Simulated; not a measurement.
# NiAs2, HSE06 with spin-orbit coupling: a self-consistent calculation at fixed positions

Program: an electronic-structure code (development build), plane waves with its own PAW datasets. The cell is a known structure type with other elements put in, then strained and with its atoms displaced. It was generated, and needn't be a real material.

## Input

Lengths are in Å, energies in eV and positions fractional. Keys for the starting density, mixing and convergence are left out.

```yaml
crystal:
  lattice:
    - [1.516991, 2.709844, 0.031942]
    - [-1.595218, 2.755009, -0.016777]
    - [0.081814, 0.014703, 5.231455]
  atoms:
    - { symbol: Ni, position: [0.97066, 0.017157, 0.994136], spin: 2, spin_axis: [0.01564, 0.00281, 0.99987] }
    - { symbol: As, position: [0.329159, 0.346305, 0.257151] }
    - { symbol: As, position: [0.672797, 0.676255, 0.746335] }
kpoints:
  mp_grid: { grid: [4, 4, 2], shift: [0, 0, 0] }
magnetization:
  noncollinear: true
  spin_orbit: true
scf:
  occupations: { method: fermi_dirac }
hamiltonian:
  pseudopotentials: { kind: paw_fr }
  xc: hse06
basis:
  ecutwfc: 420
```

## Result

The hybrid ran on the mesh above. Its free energy and density were then corrected to a 7×7×4 mesh, by adding the change that a PBE run showed between the two meshes.

- Free energy: -15549.9551 eV per cell, -5183.3184 eV per atom (its zero depends on the PAW datasets)
- Valence electrons: 48
- k-points at the start of the run: 32
- Spin: spinor wavefunctions, with every site's spin moment under 0.01 μB

Electrons near each atom are the smooth valence density's integral over a sphere (radii in Å: Ni 1.38, As 1.40). The spheres may overlap, only waves up to 11 Å⁻¹ are summed, and the values aren't ionic charges.

| Atom | Electrons |
|---|---|
| Ni 1 | 18.80 |
| As 2 | 14.26 |
| As 3 | 14.35 |

Long-wave Fourier components of the smooth valence density, as the integral over the cell of the density times exp(-iG·r), in electrons:

| h k l | d, Å | Re | Im |
|---|---|---|---|
| 0 0 1 | 5.229 | 15.4 | 0.61 |
| 0 1 0 | 2.737 | 3.44 | -0.72 |
| 1 1 0 | 2.732 | 3.30 | 1.75 |
| 1 0 0 | 2.670 | 3.96 | 2.43 |
| 0 0 2 | 2.615 | -5.40 | 1.34 |
| 0 1 -1 | 2.450 | 27.2 | -2.67 |
| 1 1 1 | 2.427 | 26.9 | 0.09 |
| 1 1 -1 | 2.415 | -2.14 | 1.44 |
| 1 0 1 | 2.407 | -2.94 | 2.92 |
| 0 1 1 | 2.401 | -2.23 | 0.31 |
| 1 0 -1 | 2.349 | 26.6 | 1.84 |
| 0 1 -2 | 1.914 | 16.0 | -2.12 |
| 1 0 2 | 1.897 | 16.8 | 2.37 |
| 1 1 2 | 1.895 | 16.0 | 0.88 |

This state isn't known to be the ground state.
